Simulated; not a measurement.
# LaO3, CAM-B3LYP: a self-consistent calculation at fixed positions

Program: an electronic-structure code (development build), plane waves with its own PAW datasets. The system is an isolated atom, molecule or cluster in a periodic box.

## Input

Lengths are in Å, energies in eV and positions fractional. Keys for the starting density, mixing and convergence are left out.

```yaml
crystal:
  lattice:
    - [11.425645, 0.0, 0.0]
    - [0.0, 11.425645, 0.0]
    - [0.0, 0.0, 11.425645]
  atoms:
    - { symbol: La, position: [0.5, 0.5, 0.5], spin: 0.25 }
    - { symbol: O, position: [0.681005468, 0.5, 0.574360089], spin: 0.25 }
    - { symbol: O, position: [0.409497266, 0.656755334, 0.574360089], spin: 0.25 }
    - { symbol: O, position: [0.409497266, 0.343244666, 0.574360089], spin: 0.25 }
kpoints:
  mp_grid: { grid: [1, 1, 1], shift: [0, 0, 0] }
magnetization:
  spin_polarized: true
scf:
  occupations: { method: fermi_dirac }
hamiltonian:
  pseudopotentials: { kind: paw }
  xc: cam_b3lyp
basis:
  ecutwfc: 420
```

## Result

- Free energy: -7975.3125 eV per cell, -1993.8281 eV per atom (its zero depends on the PAW datasets)
- Energy extrapolated to zero smearing: -7975.3125 eV per cell
- Valence electrons: 29
- k-points at the start of the run: 1
- Spin: collinear
- Total spin moment of the cell: about 3.0 μB

Electrons near each atom are the smooth valence density's integral over a sphere (radii in Å: La 1.40, O 0.95). The spheres may overlap, only waves up to 11 Å⁻¹ are summed, and the values aren't ionic charges. The spin moments are the program's own, from other spheres that don't overlap.

| Atom | Electrons | Spin moment, μB |
|---|---|---|
| La 1 | 8.30 | 0.00 |
| O 2 | 5.38 | 0.87 |
| O 3 | 5.38 | 0.87 |
| O 4 | 5.38 | 0.87 |

Long-wave Fourier components of the smooth valence density, as its integral over the cell times exp(-iG·r), in electrons:

| h k l | d, Å | Re | Im |
|---|---|---|---|
| 0 0 1 | 11.426 | -25.8 | 8.55 |
| 0 1 0 | 11.426 | -22.2 | 0.00 |
| 1 0 0 | 11.426 | -22.2 | -1.10 |
| 0 1 1 | 8.079 | 19.9 | -5.85 |
| 0 1 -1 | 8.079 | 19.9 | 5.85 |
| 1 0 1 | 8.079 | 20.4 | -4.89 |
| 1 0 -1 | 8.079 | 19.5 | 6.80 |
| 1 1 0 | 8.079 | 16.7 | -1.97 |
| 1 -1 0 | 8.079 | 16.7 | -1.97 |
| 1 1 1 | 6.597 | -14.3 | 5.38 |
| 1 1 -1 | 6.597 | -16.0 | -1.96 |
| 1 -1 1 | 6.597 | -14.3 | 5.38 |
| 1 -1 -1 | 6.597 | -16.0 | -1.96 |
| 0 0 2 | 5.713 | 17.8 | -13.9 |

This state isn't known to be the ground state.
